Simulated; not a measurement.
# Si2Cu2Er, a composed functional: a self-consistent calculation at fixed positions

Program: an electronic-structure code (development build), plane waves with its own PAW datasets. The cell is a known structure type with other elements put in, at an estimated volume. It was generated, and needn't be a real material.

## Input

Lengths are in Å, energies in eV and positions fractional. Keys for the starting density, mixing and convergence are left out.

```yaml
crystal:
  lattice:
    - [4.07167248, 0.0, 0.0]
    - [-2.03583624, 3.52617501, 0.0]
    - [0.0, 0.0, 6.38752692]
  atoms:
    - { symbol: Si, position: [0.3333, 0.6667, 0.2599] }
    - { symbol: Si, position: [0.6667, 0.3333, 0.7401] }
    - { symbol: Cu, position: [0.3333, 0.6667, 0.6444] }
    - { symbol: Cu, position: [0.6667, 0.3333, 0.3556] }
    - { symbol: Er, position: [0.0, 0.0, 0.0] }
kpoints:
  mp_grid: { grid: [5, 5, 3], shift: [0.0, 0.0, 0.0] }
magnetization:
  spin_polarized: false
scf:
  occupations: { method: fermi_dirac, width: 0.0351 }
  lower_state_search: "off"
hamiltonian:
  pseudopotentials: { kind: paw }
  xc: { exchange: { b88: 0.47, slater: 0.53 }, correlation: pbesol }
basis:
  ecutwfc: 420
```

## Result

- Free energy: -26351.1376 eV per cell, -5270.2275 eV per atom (its zero depends on the PAW datasets)
- Energy extrapolated to zero smearing: -26351.0820 eV per cell
- Valence electrons: 68
- k-points at the start of the run: 24
- Spin: not polarised

Electrons near each atom are the smooth valence density's integral over a sphere (radii in Å: Si 1.40, Cu 1.40, Er 1.40). The spheres may overlap, only waves up to 11 Å⁻¹ are summed, and the values aren't ionic charges.

| Atom | Electrons |
|---|---|
| Si 1 | 3.30 |
| Si 2 | 3.30 |
| Cu 3 | 18.59 |
| Cu 4 | 18.59 |
| Er 5 | 20.09 |

Long-wave Fourier components of the smooth valence density, as its integral over the cell times exp(-iG·r), in electrons:

| h k l | d, Å | Re | Im |
|---|---|---|---|
| 0 0 1 | 6.388 | -2.59 | 0.00 |
| 1 0 0 | 3.526 | -1.10 | 0.00 |
| 0 1 0 | 3.526 | -1.10 | 0.00 |
| 1 -1 0 | 3.526 | -1.12 | 0.00 |
| 0 0 2 | 3.194 | 5.47 | 0.00 |
| 0 1 1 | 3.087 | 5.71 | 0.00 |
| 0 1 -1 | 3.087 | 42.0 | 0.00 |
| 1 0 1 | 3.087 | 42.0 | 0.00 |
| 1 0 -1 | 3.087 | 5.71 | 0.00 |
| 1 -1 1 | 3.087 | 5.73 | 0.00 |
| 1 -1 -1 | 3.087 | 42.0 | 0.00 |
| 0 1 2 | 2.367 | 37.0 | 0.00 |
| 0 1 -2 | 2.367 | -5.72 | 0.00 |
| 1 0 2 | 2.367 | -5.72 | 0.00 |

This state isn't known to be the ground state.
